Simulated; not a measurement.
# O4VClBi2, PBEsol: a self-consistent calculation at fixed positions

Program: an electronic-structure code (development build), plane waves with its own PAW datasets. The cell is a known structure type with other elements put in, at an estimated volume. It was generated, and needn't be a real material.

## Input

Lengths are in Å, energies in eV and positions fractional. Keys for the starting density, mixing and convergence are left out.

```yaml
crystal:
  lattice:
    - [3.782056, 0.0, 0.0]
    - [0.0, 3.782056, 0.0]
    - [0.0, 0.0, 8.688768]
  atoms:
    - { symbol: O, position: [0.5, 0.0, 0.839] }
    - { symbol: O, position: [0.0, 0.5, 0.839] }
    - { symbol: O, position: [0.5, 0.0, 0.161] }
    - { symbol: O, position: [0.0, 0.5, 0.161] }
    - { symbol: V, position: [0.0, 0.0, 0.0] }
    - { symbol: Cl, position: [0.0, 0.0, 0.5] }
    - { symbol: Bi, position: [0.5, 0.5, 0.7151] }
    - { symbol: Bi, position: [0.5, 0.5, 0.2849] }
kpoints:
  mp_grid: { grid: [5, 5, 2], shift: [0.0, 0.0, 0.5] }
magnetization:
  spin_polarized: false
scf:
  occupations: { method: gaussian, width: 0.0742 }
  lower_state_search: "off"
hamiltonian:
  pseudopotentials: { kind: paw }
  xc: pbesol
basis:
  ecutwfc: 420
```

## Result

- Free energy: -30673.1709 eV per cell, -3834.1464 eV per atom (its zero depends on the PAW datasets)
- Energy extrapolated to zero smearing: -30673.1451 eV per cell
- Valence electrons: 74
- k-points at the start of the run: 6
- Spin: not polarised

Electrons near each atom are the smooth valence density's integral over a sphere (radii in Å: O 0.95, V 1.40, Cl 1.28, Bi 1.40). The spheres may overlap, only waves up to 11 Å⁻¹ are summed, and the values aren't ionic charges.

| Atom | Electrons |
|---|---|
| O 1 | 5.64 |
| O 2 | 5.64 |
| O 3 | 5.64 |
| O 4 | 5.64 |
| V 5 | 11.62 |
| Cl 6 | 6.19 |
| Bi 7 | 12.87 |
| Bi 8 | 12.87 |

Long-wave Fourier components of the smooth valence density, as its integral over the cell times exp(-iG·r), in electrons:

| h k l | d, Å | Re | Im |
|---|---|---|---|
| 0 0 1 | 8.689 | 12.0 | 0.00 |
| 0 0 2 | 4.344 | -13.1 | 0.00 |
| 0 1 0 | 3.782 | -5.18 | 0.00 |
| 1 0 0 | 3.782 | -5.18 | 0.00 |
| 0 1 1 | 3.468 | 8.82 | 0.00 |
| 0 1 -1 | 3.468 | 8.82 | 0.00 |
| 1 0 1 | 3.468 | 8.82 | 0.00 |
| 1 0 -1 | 3.468 | 8.82 | 0.00 |
| 0 0 3 | 2.896 | -3.36 | 0.00 |
| 0 1 2 | 2.853 | 24.5 | 0.00 |
| 0 1 -2 | 2.853 | 24.5 | 0.00 |
| 1 0 2 | 2.853 | 24.5 | 0.00 |
| 1 0 -2 | 2.853 | 24.5 | 0.00 |
| 1 1 0 | 2.674 | 7.79 | 0.00 |

This state isn't known to be the ground state.
